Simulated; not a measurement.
# Dy4InSn4Zn2, PBE: a self-consistent calculation at fixed positions

Program: an electronic-structure code (development build), plane waves with its own PAW datasets. The cell is a known structure type with other elements put in, then strained and with its atoms displaced. It was generated, and needn't be a real material.

## Input

Lengths are in Å, energies in eV and positions fractional. Keys for the starting density, mixing and convergence are left out.

```yaml
crystal:
  lattice:
    - [0.013401, 4.308069, 0.013949]
    - [7.858259, -2.129564, 0.007656]
    - [2.269876, -0.014877, -6.79565]
  atoms:
    - { symbol: Dy, position: [0.411504, 0.827746, 0.384003] }
    - { symbol: Dy, position: [0.5685, 0.184992, 0.606778] }
    - { symbol: Dy, position: [0.366301, 0.69626, 0.936124] }
    - { symbol: Dy, position: [0.654094, 0.302602, 0.066298] }
    - { symbol: In, position: [0.007281, 6.3e-05, 0.002148] }
    - { symbol: Sn, position: [0.205316, 0.409051, 0.732563] }
    - { symbol: Sn, position: [0.758143, 0.587933, 0.285917] }
    - { symbol: Sn, position: [0.049211, 0.118329, 0.334826] }
    - { symbol: Sn, position: [0.949635, 0.868979, 0.661255] }
    - { symbol: Zn, position: [0.218989, 0.431059, 0.349302] }
    - { symbol: Zn, position: [0.792007, 0.573988, 0.638804] }
kpoints:
  mp_grid: { grid: [4, 3, 3], shift: [0.5, 0.0, 0.0] }
magnetization:
  spin_polarized: false
scf:
  occupations: { method: fermi_dirac }
  lower_state_search: "off"
hamiltonian:
  pseudopotentials: { kind: paw }
  xc: pbe
basis:
  ecutwfc: 420
```

## Result

- Free energy: -78742.9397 eV per cell, -7158.4491 eV per atom (its zero depends on the PAW datasets)
- Energy extrapolated to zero smearing: -78741.4163 eV per cell
- Valence electrons: 173
- k-points at the start of the run: 18
- Spin: not polarised

Electrons near each atom are the smooth valence density's integral over a sphere (radii in Å: Dy 1.40, In 1.40, Sn 1.40, Zn 1.40). The spheres may overlap, only waves up to 11 Å⁻¹ are summed, and the values aren't ionic charges.

| Atom | Electrons |
|---|---|
| Dy 1 | 18.07 |
| Dy 2 | 18.04 |
| Dy 3 | 18.01 |
| Dy 4 | 18.02 |
| In 5 | 11.54 |
| Sn 6 | 12.61 |
| Sn 7 | 12.70 |
| Sn 8 | 12.75 |
| Sn 9 | 12.75 |
| Zn 10 | 11.80 |
| Zn 11 | 11.86 |

Long-wave Fourier components of the smooth valence density, as its integral over the cell times exp(-iG·r), in electrons:

| h k l | d, Å | Re | Im |
|---|---|---|---|
| 0 1 0 | 7.464 | -8.07 | 0.15 |
| 0 0 1 | 6.800 | -13.6 | -1.63 |
| 0 1 1 | 6.068 | -6.61 | -2.06 |
| 0 1 -1 | 4.386 | -1.63 | 0.78 |
| 1 0 0 | 4.148 | -8.98 | -0.61 |
| 1 -1 0 | 4.130 | -1.15 | -1.76 |
| 0 2 1 | 3.818 | -7.23 | -2.40 |
| 0 2 0 | 3.732 | -11.9 | 1.10 |
| 1 -1 -1 | 3.686 | -5.97 | 4.91 |
| 1 0 1 | 3.676 | -1.19 | 1.74 |
| 0 1 2 | 3.544 | -11.1 | -0.53 |
| 1 0 -1 | 3.420 | 0.35 | -1.91 |
| 0 0 2 | 3.400 | 2.04 | 1.21 |
| 1 -1 1 | 3.392 | 5.30 | 4.27 |

This state isn't known to be the ground state.
